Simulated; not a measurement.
# Co2Sb2S2, r2SCAN: a self-consistent calculation at fixed positions

Program: an electronic-structure code (development build), plane waves with its own PAW datasets. The cell is strained, with displaced atoms. It was generated, and needn't be a real material. It carries a charge of +1 e.

## Input

Lengths are in Å, energies in eV and positions fractional. Keys for the starting density, mixing and convergence are left out.

```yaml
crystal:
  lattice:
    - [4.940506, -0.065463, 0.006915]
    - [-0.078615, 5.899105, 0.040755]
    - [0.00512, 0.025127, 3.589622]
  atoms:
    - { symbol: Co, position: [0.270499, 0.018677, 0.962702], spin: 3.0 }
    - { symbol: Co, position: [0.705932, 0.466695, 0.55743], spin: -3.0 }
    - { symbol: Sb, position: [0.031859, 0.370635, 0.00764] }
    - { symbol: Sb, position: [0.954617, 0.869933, 0.537803] }
    - { symbol: S, position: [0.420026, 0.655155, 0.895463] }
    - { symbol: S, position: [0.50872, 0.126395, 0.411518] }
kpoints:
  mp_grid: { grid: [4, 3, 5], shift: [0.5, 0.0, 0.0] }
magnetization:
  spin_polarized: true
scf:
  occupations: { method: cold, width: 0.2749 }
hamiltonian:
  pseudopotentials: { kind: paw }
  xc: r2scan
total_charge: 1
basis:
  ecutwfc: 500
```

## Result

- Free energy: -25085.9497 eV per cell, -4180.9916 eV per atom (its zero depends on the PAW datasets)
- Energy extrapolated to zero smearing: -25085.9650 eV per cell
- Valence electrons: 75
- k-points at the start of the run: 30
- Spin: collinear, with every site's spin moment under 0.01 μB

Electrons near each atom are the smooth valence density's integral over a sphere (radii in Å: Co 1.39, Sb 1.40, S 1.32). The spheres may overlap, only waves up to 11 Å⁻¹ are summed, and the values aren't ionic charges.

| Atom | Electrons |
|---|---|
| Co 1 | 17.28 |
| Co 2 | 16.90 |
| Sb 3 | 13.13 |
| Sb 4 | 12.99 |
| S 5 | 5.33 |
| S 6 | 5.43 |

Long-wave Fourier components of the smooth valence density, as the integral over the cell of the density times exp(-iG·r), in electrons:

| h k l | d, Å | Re | Im |
|---|---|---|---|
| 0 1 0 | 5.897 | 0.85 | -4.49 |
| 1 0 0 | 4.939 | 8.87 | -1.33 |
| 1 -1 0 | 3.837 | 1.97 | -23.3 |
| 1 1 0 | 3.738 | 0.09 | -21.5 |
| 0 0 1 | 3.589 | 0.63 | 10.2 |
| 0 1 1 | 3.085 | 6.22 | -10.2 |
| 0 1 -1 | 3.047 | 11.9 | -6.86 |
| 0 2 0 | 2.949 | 21.6 | 14.7 |
| 1 0 1 | 2.908 | 1.17 | -28.3 |
| 1 0 -1 | 2.899 | 3.62 | -28.2 |
| 1 -1 -1 | 2.630 | -16.4 | 9.79 |
| 1 -1 1 | 2.613 | -3.77 | 15.5 |
| 1 1 1 | 2.604 | -9.34 | -10.3 |
| 1 1 -1 | 2.575 | -20.7 | -18.5 |

This state isn't known to be the ground state.
